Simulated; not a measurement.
# B4Ru2Be, PBE: a self-consistent calculation at fixed positions

Program: an electronic-structure code (development build), plane waves with its own PAW datasets. The cell is a crystal's, with a point defect. It was generated, and needn't be a real material.

## Input

Lengths are in Å, energies in eV and positions fractional. Keys for the starting density, mixing and convergence are left out.

```yaml
crystal:
  lattice:
    - [4.817112, -0.027839, -0.103959]
    - [-0.017171, 2.952377, 0.062149]
    - [-0.09053, 0.087746, 4.375293]
  atoms:
    - { symbol: B, position: [0.069332, 0.220884, 0.615231] }
    - { symbol: B, position: [0.434555, 0.240528, 0.644653] }
    - { symbol: B, position: [0.558754, 0.759567, 0.33592] }
    - { symbol: B, position: [0.954256, 0.76406, 0.382289] }
    - { symbol: Ru, position: [0.251744, 0.229669, 0.150621], spin: 2, spin_axis: [-0.75994, 0.33602, 0.5564] }
    - { symbol: Ru, position: [0.758178, 0.756837, 0.876117], spin: 2, spin_axis: [0.31772, 0.61137, -0.72476] }
    - { symbol: Be, position: [0.727867, 0.238026, 0.321025] }
kpoints:
  mp_grid: { grid: [4, 6, 4], shift: [0.5, 0.0, 0.5] }
magnetization:
  noncollinear: true
  spin_orbit: false
scf:
  occupations: { method: fermi_dirac }
hamiltonian:
  pseudopotentials: { kind: paw }
  xc: pbe
basis:
  ecutwfc: 420
```

## Result

- Free energy: -12472.7219 eV per cell, -1781.8174 eV per atom (its zero depends on the PAW datasets)
- Energy extrapolated to zero smearing: -12472.6634 eV per cell
- Valence electrons: 46
- k-points at the start of the run: 48
- Spin: spinor wavefunctions, with every site's spin moment under 0.01 μB

Electrons near each atom are the smooth valence density's integral over a sphere (radii in Å: B 1.15, Ru 1.40, Be 1.31). The spheres may overlap, only waves up to 11 Å⁻¹ are summed, and the values aren't ionic charges.

| Atom | Electrons |
|---|---|
| B 1 | 3.17 |
| B 2 | 2.96 |
| B 3 | 3.39 |
| B 4 | 3.33 |
| Ru 5 | 15.45 |
| Ru 6 | 15.34 |
| Be 7 | 3.77 |

Long-wave Fourier components of the smooth valence density, as its integral over the cell times exp(-iG·r), in electrons:

| h k l | d, Å | Re | Im |
|---|---|---|---|
| 1 0 0 | 4.814 | 0.37 | 0.88 |
| 0 0 1 | 4.370 | 10.2 | -2.61 |
| 1 0 -1 | 3.305 | 13.1 | 0.60 |
| 1 0 1 | 3.170 | -13.2 | 1.88 |
| 0 1 0 | 2.950 | 2.26 | -0.49 |
| 1 -1 0 | 2.527 | 17.2 | -1.28 |
| 1 1 0 | 2.504 | -16.7 | -0.09 |
| 0 1 1 | 2.493 | -8.86 | 0.75 |
| 2 0 0 | 2.407 | -12.9 | 0.64 |
| 0 1 -1 | 2.400 | 9.59 | 1.83 |
| 1 -1 -1 | 2.244 | 8.58 | -0.09 |
| 0 0 2 | 2.185 | -2.66 | 0.63 |
| 1 1 1 | 2.185 | -9.13 | 0.47 |
| 1 1 -1 | 2.161 | -6.77 | -0.63 |

This state isn't known to be the ground state.
